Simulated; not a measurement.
# SeTh, PBEsol: a self-consistent calculation at fixed positions

Program: an electronic-structure code (development build), plane waves with its own PAW datasets. The cell matches entry 1536157 of the Crystallography Open Database, at 0.971 times its volume per atom.

## Input

Lengths are in Å, energies in eV and positions fractional. Keys for the starting density, mixing and convergence are left out.

```yaml
crystal:
  lattice:
    - [0.0, 2.90317832, 2.90317832]
    - [2.90317832, 0.0, 2.90317832]
    - [2.90317832, 2.90317832, 0.0]
  atoms:
    - { symbol: Se, position: [0.5, 0.5, 0.5] }
    - { symbol: Th, position: [0.0, 0.0, 0.0] }
kpoints:
  mp_grid: { grid: [5, 5, 5], shift: [0.0, 0.0, 0.0] }
magnetization:
  spin_polarized: false
scf:
  occupations: { method: fermi_dirac }
  lower_state_search: "off"
hamiltonian:
  pseudopotentials: { kind: paw }
  xc: pbesol
basis:
  ecutwfc: 420
```

## Result

- Free energy: -18483.5042 eV per cell, -9241.7521 eV per atom (its zero depends on the PAW datasets)
- Energy extrapolated to zero smearing: -18483.4714 eV per cell
- Valence electrons: 28
- k-points at the start of the run: 10
- Spin: not polarised

Electrons near each atom are the smooth valence density's integral over a sphere (radii in Å: Se 1.40, Th 1.40). The spheres may overlap, only waves up to 11 Å⁻¹ are summed, and the values aren't ionic charges.

| Atom | Electrons |
|---|---|
| Se 1 | 15.35 |
| Th 2 | 8.63 |

Long-wave Fourier components of the smooth valence density, as its integral over the cell times exp(-iG·r), in electrons:

| h k l | d, Å | Re | Im |
|---|---|---|---|
| 0 0 1 | 3.352 | -6.94 | 0.00 |
| 0 1 0 | 3.352 | -6.94 | 0.00 |
| 1 0 0 | 3.352 | -6.94 | 0.00 |
| 1 1 1 | 3.352 | -6.94 | 0.00 |
| 0 1 1 | 2.903 | 14.2 | 0.00 |
| 1 0 1 | 2.903 | 14.2 | 0.00 |
| 1 1 0 | 2.903 | 14.2 | 0.00 |
| 0 1 -1 | 2.053 | 9.19 | 0.00 |
| 1 0 -1 | 2.053 | 9.19 | 0.00 |
| 1 1 2 | 2.053 | 9.19 | 0.00 |
| 1 2 1 | 2.053 | 9.19 | 0.00 |
| 1 -1 0 | 2.053 | 9.19 | 0.00 |
| 2 1 1 | 2.053 | 9.19 | 0.00 |
| 0 1 2 | 1.751 | -6.32 | 0.00 |

This state isn't known to be the ground state.
